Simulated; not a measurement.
# Te3RbS2, a composed functional: a self-consistent calculation at fixed positions

Program: an electronic-structure code (development build), plane waves with its own PAW datasets. The cell is a known structure type with other elements put in, at an estimated volume. It was generated, and needn't be a real material.

## Input

Lengths are in Å, energies in eV and positions fractional. Keys for the starting density, mixing and convergence are left out.

```yaml
crystal:
  lattice:
    - [6.645184, 0.0, 0.0]
    - [-3.322592, 5.754901, 0.0]
    - [0.0, 0.0, 5.679719]
  atoms:
    - { symbol: Te, position: [0.5, 0.0, 0.0] }
    - { symbol: Te, position: [0.0, 0.5, 0.0] }
    - { symbol: Te, position: [0.5, 0.5, 0.0] }
    - { symbol: Rb, position: [0.0, 0.0, 0.5] }
    - { symbol: S, position: [0.6667, 0.3333, 0.325] }
    - { symbol: S, position: [0.3333, 0.6667, 0.675] }
kpoints:
  mp_grid: { grid: [2, 2, 2], shift: [0, 0, 0] }
magnetization:
  spin_polarized: false
scf:
  occupations: { method: fermi_dirac }
hamiltonian:
  pseudopotentials: { kind: paw }
  xc: { exchange: pbe, correlation: pbe, exx: { coeff: 0.311 } }
basis:
  ecutwfc: 420
```

## Result

The hybrid ran on the mesh above. Its free energy and density were then corrected to a 3×3×3 mesh, by adding the change that a PBE run showed between the two meshes.

- Free energy: -26029.7112 eV per cell, -4338.2852 eV per atom (its zero depends on the PAW datasets)
- Valence electrons: 69
- k-points at the start of the run: 6
- Spin: not polarised

Electrons near each atom are the smooth valence density's integral over a sphere (radii in Å: Te 1.40, Rb 1.40, S 1.32). The spheres may overlap, only waves up to 11 Å⁻¹ are summed, and the values aren't ionic charges.

| Atom | Electrons |
|---|---|
| Te 1 | 13.90 |
| Te 2 | 13.90 |
| Te 3 | 13.90 |
| Rb 4 | 7.42 |
| S 5 | 5.24 |
| S 6 | 5.24 |

Long-wave Fourier components of the smooth valence density, as its integral over the cell times exp(-iG·r), in electrons:

| h k l | d, Å | Re | Im |
|---|---|---|---|
| 0 1 0 | 5.755 | -11.5 | 0.00 |
| 1 0 0 | 5.755 | -11.5 | 0.00 |
| 1 -1 0 | 5.755 | -11.5 | 0.00 |
| 0 0 1 | 5.680 | 29.0 | 0.00 |
| 0 1 1 | 4.043 | -21.1 | 0.00 |
| 0 1 -1 | 4.043 | -9.50 | 0.00 |
| 1 0 1 | 4.043 | -9.50 | 0.00 |
| 1 0 -1 | 4.043 | -21.1 | 0.00 |
| 1 -1 1 | 4.043 | -21.1 | 0.00 |
| 1 -1 -1 | 4.043 | -9.50 | 0.00 |
| 1 1 0 | 3.323 | 0.58 | 0.00 |
| 1 -2 0 | 3.323 | 0.58 | 0.00 |
| 2 -1 0 | 3.323 | 0.58 | 0.00 |
| 0 2 0 | 2.877 | 28.3 | 0.00 |

This state isn't known to be the ground state.
